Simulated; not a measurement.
# Er4Rh8, LDA +U: a self-consistent calculation at fixed positions

Program: an electronic-structure code (development build), plane waves with its own PAW datasets. The cell is a slab in vacuum. It was generated, and needn't be a real material.

## Input

Lengths are in Å, energies in eV and positions fractional. Keys for the starting density, mixing and convergence are left out.

```yaml
crystal:
  lattice:
    - [5.09077, 0.0, 0.0]
    - [-2.632084, -11.258333, 0.0]
    - [0.0, 0.0, 13.987069]
  atoms:
    - { symbol: Er, position: [0.032573, 0.920697, 0.03078] }
    - { symbol: Er, position: [0.39558, 0.540597, 0.144025] }
    - { symbol: Er, position: [0.619537, 0.092429, 0.051965] }
    - { symbol: Er, position: [0.955363, 0.717731, 0.180795] }
    - { symbol: Rh, position: [0.484065, 0.317055, 0.097971] }
    - { symbol: Rh, position: [0.820974, 0.931773, 0.227872] }
    - { symbol: Rh, position: [0.056353, 0.327033, 0.09697] }
    - { symbol: Rh, position: [0.315557, 0.954052, 0.213264] }
    - { symbol: Rh, position: [0.823874, 0.532169, 0.024855] }
    - { symbol: Rh, position: [0.210093, 0.13938, 0.168604] }
    - { symbol: Rh, position: [0.503037, 0.833086, 0.097206] }
    - { symbol: Rh, position: [0.831653, 0.453706, 0.213529] }
kpoints:
  mp_grid: { grid: [4, 2, 1], shift: [0.0, 0.5, 0.0] }
magnetization:
  spin_polarized: false
scf:
  occupations: { method: fermi_dirac }
hamiltonian:
  pseudopotentials: { kind: paw }
  xc: lda
  hubbard: { projectors: atomic, sites: [{ species: Er, l: f, u_eff: 4.09 }] }
basis:
  ecutwfc: 420
```

## Result

- Free energy: -97656.7666 eV per cell, -8138.0639 eV per atom (its zero depends on the PAW datasets)
- Energy extrapolated to zero smearing: -97656.3962 eV per cell
- Valence electrons: 224
- k-points at the start of the run: 4
- Spin: not polarised

Electrons near each atom are the smooth valence density's integral over a sphere (radii in Å: Er 1.40, Rh 1.40). The spheres may overlap, only waves up to 11 Å⁻¹ are summed, and the values aren't ionic charges.

| Atom | Electrons |
|---|---|
| Er 1 | 20.18 |
| Er 2 | 20.20 |
| Er 3 | 20.13 |
| Er 4 | 20.15 |
| Rh 5 | 16.48 |
| Rh 6 | 16.20 |
| Rh 7 | 16.36 |
| Rh 8 | 16.38 |
| Rh 9 | 15.95 |
| Rh 10 | 16.26 |
| Rh 11 | 16.28 |
| Rh 12 | 16.11 |

Eigenvalues of the Hubbard occupation matrices (for one spin):

- Er 1 4f: 0.01 0.98 0.98 0.99 0.99 0.99 1.00
- Er 2 4f: 0.01 0.94 0.97 0.98 0.99 0.99 1.00
- Er 3 4f: 0.01 0.97 0.98 0.98 0.99 0.99 1.00
- Er 4 4f: 0.01 0.96 0.98 0.98 0.99 0.99 0.99

Long-wave Fourier components of the smooth valence density, as the integral over the cell of the density times exp(-iG·r), in electrons:

| h k l | d, Å | Re | Im |
|---|---|---|---|
| 0 0 1 | 13.987 | 139 | -142 |
| 0 1 0 | 11.258 | 14.7 | 6.71 |
| 0 1 1 | 8.770 | 14.9 | -10.6 |
| 0 1 -1 | 8.770 | -1.93 | 3.88 |
| 0 0 2 | 6.994 | -3.31 | -135 |
| 0 1 2 | 5.941 | -2.39 | -12.3 |
| 0 1 -2 | 5.941 | 5.37 | -17.6 |
| 0 2 0 | 5.629 | 36.6 | 24.8 |
| 0 2 1 | 5.222 | 34.8 | -8.13 |
| 0 2 -1 | 5.222 | 1.20 | 31.9 |
| 1 -1 0 | 4.973 | 7.66 | -29.7 |
| 1 0 0 | 4.957 | 9.82 | 7.70 |
| 1 -1 1 | 4.686 | -14.3 | -24.0 |
| 1 -1 -1 | 4.686 | 19.3 | -6.92 |

This state isn't known to be the ground state. Spin polarisation was switched off, and a magnetic state may lie much lower.
